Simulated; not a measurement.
# Na2I2O6, PBE: a self-consistent calculation at fixed positions

Program: an electronic-structure code (development build), plane waves with its own PAW datasets. The cell is strained, with displaced atoms. It was generated, and needn't be a real material.

## Input

Lengths are in Å, energies in eV and positions fractional. Keys for the starting density, mixing and convergence are left out.

```yaml
crystal:
  lattice:
    - [4.752613, 0.064757, -0.072413]
    - [-1.618259, 5.855443, 0.041544]
    - [-0.120275, -0.022362, 7.146278]
  atoms:
    - { symbol: Na, position: [0.909336, 0.997905, 0.798557] }
    - { symbol: Na, position: [0.908371, 0.999107, 0.301449] }
    - { symbol: I, position: [0.593111, 0.308365, 0.055322] }
    - { symbol: I, position: [0.640353, 0.406324, 0.55646] }
    - { symbol: O, position: [0.949498, 0.278464, 0.0506] }
    - { symbol: O, position: [0.937716, 0.26108, 0.554273] }
    - { symbol: O, position: [0.759038, 0.604856, 0.362834] }
    - { symbol: O, position: [0.435583, 0.109605, 0.859044] }
    - { symbol: O, position: [0.431604, 0.121174, 0.243251] }
    - { symbol: O, position: [0.755714, 0.610404, 0.742992] }
kpoints:
  mp_grid: { grid: [4, 3, 3], shift: [0.0, 0.0, 0.5] }
magnetization:
  spin_polarized: false
scf:
  occupations: { method: fermi_dirac, width: 0.0498 }
  lower_state_search: "off"
hamiltonian:
  pseudopotentials: { kind: paw }
  xc: pbe
basis:
  ecutwfc: 420
```

## Result

- Free energy: -21396.6481 eV per cell, -2139.6648 eV per atom (its zero depends on the PAW datasets)
- Energy extrapolated to zero smearing: -21396.6481 eV per cell
- Valence electrons: 88
- k-points at the start of the run: 19
- Spin: not polarised

Electrons near each atom are the smooth valence density's integral over a sphere (radii in Å: Na 1.40, I 1.40, O 0.95). The spheres may overlap, only waves up to 11 Å⁻¹ are summed, and the values aren't ionic charges.

| Atom | Electrons |
|---|---|
| Na 1 | 8.32 |
| Na 2 | 8.29 |
| I 3 | 16.12 |
| I 4 | 15.95 |
| O 5 | 5.79 |
| O 6 | 5.70 |
| O 7 | 5.70 |
| O 8 | 5.68 |
| O 9 | 5.73 |
| O 10 | 5.73 |

Long-wave Fourier components of the smooth valence density, as its integral over the cell times exp(-iG·r), in electrons:

| h k l | d, Å | Re | Im |
|---|---|---|---|
| 0 0 1 | 7.144 | -0.20 | 0.38 |
| 0 1 0 | 5.877 | -2.62 | -32.6 |
| 1 0 0 | 4.596 | -5.35 | 35.3 |
| 0 1 1 | 4.539 | 7.21 | -12.6 |
| 0 1 -1 | 4.538 | 14.2 | -5.66 |
| 1 -1 0 | 4.169 | 8.07 | -24.8 |
| 1 0 -1 | 3.921 | -2.67 | -9.69 |
| 1 0 1 | 3.812 | -8.39 | -5.91 |
| 1 -1 -1 | 3.646 | -6.88 | -2.46 |
| 0 0 2 | 3.572 | 1.66 | -3.14 |
| 1 -1 1 | 3.557 | -7.38 | 2.13 |
| 1 1 0 | 3.244 | 16.9 | -2.76 |
| 0 1 2 | 3.053 | -35.9 | -2.04 |
| 0 1 -2 | 3.052 | -5.64 | -34.4 |

This state isn't known to be the ground state.
